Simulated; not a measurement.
# O6Ti2Hg2, a composed functional: a self-consistent calculation at fixed positions

Program: an electronic-structure code (development build), plane waves with its own PAW datasets. The cell is disordered. It was generated, and needn't be a real material.

## Input

Lengths are in Å, energies in eV and positions fractional. Keys for the starting density, mixing and convergence are left out.

```yaml
crystal:
  lattice:
    - [4.730709, 0.15887, 0.434069]
    - [0.049578, 5.150353, -0.049256]
    - [-0.3024, -0.065292, 4.748879]
  atoms:
    - { symbol: O, position: [0.585654, 0.517024, 0.035328] }
    - { symbol: O, position: [0.348345, 0.529623, 0.558825] }
    - { symbol: O, position: [0.976817, 0.024997, 0.18586] }
    - { symbol: O, position: [0.748376, 0.268943, 0.473801] }
    - { symbol: O, position: [0.21688, 0.840515, 0.919068] }
    - { symbol: O, position: [0.971385, 0.222002, 0.756886] }
    - { symbol: Ti, position: [0.509349, 0.90958, 0.295307] }
    - { symbol: Ti, position: [0.062892, 0.474579, 0.165263] }
    - { symbol: Hg, position: [0.43715, 0.185843, 0.80332] }
    - { symbol: Hg, position: [0.800056, 0.789752, 0.772065] }
kpoints:
  mp_grid: { grid: [4, 4, 4], shift: [0.5, 0.0, 0.0] }
magnetization:
  spin_polarized: false
scf:
  occupations: { method: fermi_dirac }
  lower_state_search: "off"
hamiltonian:
  pseudopotentials: { kind: paw }
  xc: { exchange: pbe, correlation: lyp }
basis:
  ecutwfc: 420
```

## Result

- Free energy: -35992.5155 eV per cell, -3599.2515 eV per atom (its zero depends on the PAW datasets)
- Energy extrapolated to zero smearing: -35992.3880 eV per cell
- Valence electrons: 100
- k-points at the start of the run: 32
- Spin: not polarised

Electrons near each atom are the smooth valence density's integral over a sphere (radii in Å: O 0.95, Ti 1.40, Hg 1.40). The spheres may overlap, only waves up to 11 Å⁻¹ are summed, and the values aren't ionic charges.

| Atom | Electrons |
|---|---|
| O 1 | 5.59 |
| O 2 | 5.49 |
| O 3 | 5.45 |
| O 4 | 5.47 |
| O 5 | 5.56 |
| O 6 | 5.51 |
| Ti 7 | 10.65 |
| Ti 8 | 10.54 |
| Hg 9 | 18.98 |
| Hg 10 | 18.83 |

Long-wave Fourier components of the smooth valence density, as its integral over the cell times exp(-iG·r), in electrons:

| h k l | d, Å | Re | Im |
|---|---|---|---|
| 0 1 0 | 5.145 | 7.04 | -0.82 |
| 0 0 1 | 4.756 | 11.6 | 17.3 |
| 1 0 0 | 4.747 | -6.92 | 6.39 |
| 1 1 0 | 3.566 | -13.8 | 8.91 |
| 0 1 -1 | 3.537 | -1.93 | -3.20 |
| 0 1 1 | 3.449 | 3.58 | 9.09 |
| 1 -1 0 | 3.417 | 3.31 | -1.06 |
| 1 0 1 | 3.409 | -1.49 | -9.62 |
| 1 0 -1 | 3.313 | 8.92 | 1.71 |
| 1 1 1 | 2.858 | -17.5 | -8.46 |
| 1 1 -1 | 2.847 | 8.69 | 6.36 |
| 1 -1 1 | 2.825 | 20.5 | 7.19 |
| 1 -1 -1 | 2.727 | -9.86 | -26.4 |
| 0 2 0 | 2.572 | -5.93 | 4.75 |

This state isn't known to be the ground state.
